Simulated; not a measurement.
# Fe10Si6, PBE: a self-consistent calculation at fixed positions

Program: an electronic-structure code (development build), plane waves with its own PAW datasets. The cell is strained, with displaced atoms. It was generated, and needn't be a real material.

## Input

Lengths are in Å, energies in eV and positions fractional. Keys for the starting density, mixing and convergence are left out.

```yaml
crystal:
  lattice:
    - [6.656381, 0.126039, 0.075871]
    - [-3.219037, 5.311158, -0.096441]
    - [0.052868, -0.047074, 4.581378]
  atoms:
    - { symbol: Fe, position: [0.332525, 0.667858, 0.99499] }
    - { symbol: Fe, position: [0.687691, 0.333473, 0.501201] }
    - { symbol: Fe, position: [0.65294, 0.3235, 0.990295] }
    - { symbol: Fe, position: [0.335597, 0.67564, 0.503809] }
    - { symbol: Fe, position: [0.230444, 0.993885, 0.25696] }
    - { symbol: Fe, position: [0.222206, 0.214569, 0.741692] }
    - { symbol: Fe, position: [0.00835, 0.235866, 0.243762] }
    - { symbol: Fe, position: [0.78621, 0.008724, 0.768672] }
    - { symbol: Fe, position: [0.776163, 0.770031, 0.25515] }
    - { symbol: Fe, position: [0.010669, 0.770971, 0.768412] }
    - { symbol: Si, position: [0.595055, 0.998374, 0.233213] }
    - { symbol: Si, position: [0.597611, 0.599568, 0.748484] }
    - { symbol: Si, position: [0.985361, 0.607528, 0.242499] }
    - { symbol: Si, position: [0.391333, 0.000721, 0.744931] }
    - { symbol: Si, position: [0.39934, 0.406204, 0.244855] }
    - { symbol: Si, position: [0.996847, 0.396865, 0.731963] }
kpoints:
  mp_grid: { grid: [3, 4, 4], shift: [0.5, 0.5, 0.5] }
magnetization:
  spin_polarized: false
scf:
  occupations: { method: fermi_dirac }
  lower_state_search: "off"
hamiltonian:
  pseudopotentials: { kind: paw }
  xc: pbe
basis:
  ecutwfc: 420
```

## Result

- Free energy: -48622.5623 eV per cell, -3038.9101 eV per atom (its zero depends on the PAW datasets)
- Energy extrapolated to zero smearing: -48622.2236 eV per cell
- Valence electrons: 184
- k-points at the start of the run: 24
- Spin: not polarised

Electrons near each atom are the smooth valence density's integral over a sphere (radii in Å: Fe 1.40, Si 1.40). The spheres may overlap, only waves up to 11 Å⁻¹ are summed, and the values aren't ionic charges.

| Atom | Electrons |
|---|---|
| Fe 1 | 16.97 |
| Fe 2 | 17.00 |
| Fe 3 | 17.01 |
| Fe 4 | 16.96 |
| Fe 5 | 16.44 |
| Fe 6 | 16.37 |
| Fe 7 | 16.24 |
| Fe 8 | 16.37 |
| Fe 9 | 16.38 |
| Fe 10 | 16.41 |
| Si 11 | 4.58 |
| Si 12 | 4.40 |
| Si 13 | 4.69 |
| Si 14 | 4.81 |
| Si 15 | 4.45 |
| Si 16 | 4.65 |

Long-wave Fourier components of the smooth valence density, as its integral over the cell times exp(-iG·r), in electrons:

| h k l | d, Å | Re | Im |
|---|---|---|---|
| 1 0 0 | 5.758 | 6.92 | -1.65 |
| 1 -1 0 | 5.557 | 1.51 | -1.39 |
| 0 1 0 | 5.370 | 6.33 | 0.12 |
| 0 0 1 | 4.580 | 2.02 | 1.53 |
| 1 0 1 | 3.599 | -0.07 | 1.29 |
| 1 -1 1 | 3.589 | 1.60 | -0.58 |
| 1 0 -1 | 3.569 | -0.80 | 0.19 |
| 0 1 -1 | 3.523 | -0.02 | -0.39 |
| 1 -1 -1 | 3.482 | 1.05 | 0.95 |
| 0 1 1 | 3.448 | 2.59 | 1.49 |
| 2 -1 0 | 3.325 | 27.9 | 0.26 |
| 1 1 0 | 3.206 | 29.8 | -2.67 |
| 1 -2 0 | 3.102 | 26.6 | -0.80 |
| 2 0 0 | 2.879 | -39.6 | 0.73 |

This state isn't known to be the ground state.
